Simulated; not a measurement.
# U2B2N2, r2SCAN: a self-consistent calculation at fixed positions

Program: an electronic-structure code (development build), plane waves with its own PAW datasets. The cell matches entry 1511244 of the Crystallography Open Database, at 1.029 times its volume per atom.

## Input

Lengths are in Å, energies in eV and positions fractional. Keys for the starting density, mixing and convergence are left out.

```yaml
crystal:
  lattice:
    - [3.619882, 0.0, 0.0]
    - [1.809941, -5.971023, 0.0]
    - [0.0, 0.0, -3.357663]
  atoms:
    - { symbol: U, position: [0.1386, 0.7228, 0.75] }
    - { symbol: U, position: [0.8614, 0.2772, 0.25] }
    - { symbol: B, position: [0.4624, 0.0752, 0.75] }
    - { symbol: B, position: [0.5376, 0.9248, 0.25] }
    - { symbol: "N", position: [0.3357, 0.3286, 0.75] }
    - { symbol: "N", position: [0.6643, 0.6714, 0.25] }
kpoints:
  mp_grid: { grid: [5, 3, 5], shift: [0.0, 0.5, 0.5] }
magnetization:
  spin_polarized: false
scf:
  occupations: { method: gaussian, width: 0.0153 }
  lower_state_search: standard
hamiltonian:
  pseudopotentials: { kind: paw }
  xc: r2scan
basis:
  ecutwfc: 500
```

## Result

- Free energy: -29287.3934 eV per cell, -4881.2322 eV per atom (its zero depends on the PAW datasets)
- Energy extrapolated to zero smearing: -29287.3922 eV per cell
- Valence electrons: 44
- k-points at the start of the run: 24
- Spin: not polarised

Electrons near each atom are the smooth valence density's integral over a sphere (radii in Å: U 1.40, B 1.15, N 1.02). The spheres may overlap, only waves up to 11 Å⁻¹ are summed, and the values aren't ionic charges.

| Atom | Electrons |
|---|---|
| U 1 | 11.01 |
| U 2 | 11.01 |
| B 3 | 3.44 |
| B 4 | 3.44 |
| N 5 | 5.13 |
| N 6 | 5.13 |

Long-wave Fourier components of the smooth valence density, as the integral over the cell of the density times exp(-iG·r), in electrons:

| h k l | d, Å | Re | Im |
|---|---|---|---|
| 0 1 0 | 5.971 | -3.50 | 0.00 |
| 1 0 0 | 3.464 | 1.68 | 0.00 |
| 1 1 0 | 3.464 | 1.68 | 0.00 |
| 0 2 0 | 2.986 | -12.0 | 0.00 |
| 0 1 1 | 2.927 | -3.16 | 0.00 |
| 0 1 -1 | 2.927 | 3.16 | 0.00 |
| 1 2 0 | 2.678 | -3.06 | 0.00 |
| 1 -1 0 | 2.678 | -3.06 | 0.00 |
| 1 0 1 | 2.411 | 10.4 | 0.00 |
| 1 0 -1 | 2.411 | -10.4 | 0.00 |
| 1 1 1 | 2.411 | -10.4 | 0.00 |
| 1 1 -1 | 2.411 | 10.4 | 0.00 |
| 0 2 1 | 2.231 | -1.17 | 0.00 |
| 0 2 -1 | 2.231 | 1.17 | 0.00 |

This state isn't known to be the ground state.
